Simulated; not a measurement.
# TeZr, PBE: a self-consistent calculation at fixed positions

Program: an electronic-structure code (development build), plane waves with its own PAW datasets. The cell matches entry 1540993 of the Crystallography Open Database, at 1.035 times its volume per atom.

## Input

Lengths are in Å, energies in eV and positions fractional. Keys for the starting density, mixing and convergence are left out.

```yaml
crystal:
  lattice:
    - [3.803098, 0.0, 0.0]
    - [-1.901549, 3.293584, 0.0]
    - [0.0, 0.0, 3.904244]
  atoms:
    - { symbol: Te, position: [0.0, 0.0, 0.0] }
    - { symbol: Zr, position: [0.3333, 0.6667, 0.5] }
kpoints:
  mp_grid: { grid: [6, 6, 5], shift: [0.0, 0.0, 0.0] }
magnetization:
  spin_polarized: false
scf:
  occupations: { method: cold, width: 0.1005 }
  lower_state_search: "off"
hamiltonian:
  pseudopotentials: { kind: paw }
  xc: pbe
basis:
  ecutwfc: 420
```

## Result

- Free energy: -11165.6136 eV per cell, -5582.8068 eV per atom (its zero depends on the PAW datasets)
- Energy extrapolated to zero smearing: -11165.6134 eV per cell
- Valence electrons: 28
- k-points at the start of the run: 39
- Spin: not polarised

Electrons near each atom are the smooth valence density's integral over a sphere (radii in Å: Te 1.40, Zr 1.40). The spheres may overlap, only waves up to 11 Å⁻¹ are summed, and the values aren't ionic charges.

| Atom | Electrons |
|---|---|
| Te 1 | 14.31 |
| Zr 2 | 10.00 |

Long-wave Fourier components of the smooth valence density, as its integral over the cell times exp(-iG·r), in electrons:

| h k l | d, Å | Re | Im |
|---|---|---|---|
| 0 0 1 | 3.904 | 3.72 | 0.00 |
| 0 1 0 | 3.294 | 6.84 | 5.58 |
| 1 0 0 | 3.294 | 6.84 | -5.58 |
| 1 -1 0 | 3.294 | 6.84 | 5.58 |
| 0 1 1 | 2.518 | 10.3 | -4.00 |
| 0 1 -1 | 2.518 | 10.3 | -4.00 |
| 1 0 1 | 2.518 | 10.3 | 4.00 |
| 1 0 -1 | 2.518 | 10.3 | 4.00 |
| 1 -1 1 | 2.518 | 10.3 | -4.00 |
| 1 -1 -1 | 2.518 | 10.3 | -4.00 |
| 0 0 2 | 1.952 | 8.81 | 0.00 |
| 1 1 0 | 1.902 | 8.46 | 0.00 |
| 1 -2 0 | 1.901 | 8.46 | 0.00 |
| 2 -1 0 | 1.901 | 8.46 | 0.00 |

This state isn't known to be the ground state.
